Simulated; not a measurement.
# Lu8Mg2B2, r2SCAN: a self-consistent calculation at fixed positions

Program: an electronic-structure code (development build), plane waves with its own PAW datasets. The cell is a known structure type with other elements put in, at an estimated volume. It was generated, and needn't be a real material.

## Input

Lengths are in Å, energies in eV and positions fractional. Keys for the starting density, mixing and convergence are left out.

```yaml
crystal:
  lattice:
    - [2.988923, 5.176961, 0.0]
    - [-2.988923, 5.176961, 0.0]
    - [0.0, 0.0, 7.918275]
  atoms:
    - { symbol: Lu, position: [0.5, 0.5, 0.30512] }
    - { symbol: Lu, position: [0.5, 0.0, 0.30512] }
    - { symbol: Lu, position: [0.0, 0.5, 0.30512] }
    - { symbol: Lu, position: [0.0, 0.5, 0.69488] }
    - { symbol: Lu, position: [0.5, 0.0, 0.69488] }
    - { symbol: Lu, position: [0.5, 0.5, 0.69488] }
    - { symbol: Mg, position: [0.0, 0.0, 0.5] }
    - { symbol: Lu, position: [0.3333, 0.3334, 0.0] }
    - { symbol: Lu, position: [0.6666, 0.6667, 0.0] }
    - { symbol: Mg, position: [0.0, 0.0, 0.0] }
    - { symbol: B, position: [0.3333, 0.3334, 0.5] }
    - { symbol: B, position: [0.6666, 0.6667, 0.5] }
kpoints:
  mp_grid: { grid: [4, 4, 3], shift: [0.0, 0.0, 0.0] }
magnetization:
  spin_polarized: false
scf:
  occupations: { method: fermi_dirac }
  lower_state_search: "off"
hamiltonian:
  pseudopotentials: { kind: paw }
  xc: r2scan
basis:
  ecutwfc: 500
```

## Result

- Free energy: -122108.5497 eV per cell, -10175.7125 eV per atom (its zero depends on the PAW datasets)
- Energy extrapolated to zero smearing: -122108.3708 eV per cell
- Valence electrons: 226
- k-points at the start of the run: 14
- Spin: not polarised

Electrons near each atom are the smooth valence density's integral over a sphere (radii in Å: Lu 1.40, Mg 1.40, B 1.15). The spheres may overlap, only waves up to 11 Å⁻¹ are summed, and the values aren't ionic charges.

| Atom | Electrons |
|---|---|
| Lu 1 | 23.34 |
| Lu 2 | 23.35 |
| Lu 3 | 23.35 |
| Lu 4 | 23.35 |
| Lu 5 | 23.35 |
| Lu 6 | 23.34 |
| Mg 7 | 8.85 |
| Lu 8 | 23.15 |
| Lu 9 | 23.15 |
| Mg 10 | 8.72 |
| B 11 | 3.19 |
| B 12 | 3.19 |

Long-wave Fourier components of the smooth valence density, as its integral over the cell times exp(-iG·r), in electrons:

| h k l | d, Å | Re | Im |
|---|---|---|---|
| 0 0 1 | 7.918 | -6.34 | 0.00 |
| 0 1 0 | 5.177 | -50.0 | 0.01 |
| 1 0 0 | 5.177 | -50.0 | -0.01 |
| 1 1 0 | 5.177 | -50.0 | 0.00 |
| 0 1 1 | 4.333 | -4.19 | 0.01 |
| 0 1 -1 | 4.333 | -4.19 | 0.01 |
| 1 0 1 | 4.333 | -4.19 | -0.01 |
| 1 0 -1 | 4.333 | -4.19 | -0.01 |
| 1 1 1 | 4.333 | -4.18 | 0.00 |
| 1 1 -1 | 4.333 | -4.18 | 0.00 |
| 0 0 2 | 3.959 | -31.6 | 0.00 |
| 0 1 2 | 3.145 | 22.4 | 0.01 |
| 0 1 -2 | 3.145 | 22.4 | 0.01 |
| 1 0 2 | 3.145 | 22.4 | -0.01 |

This state isn't known to be the ground state.
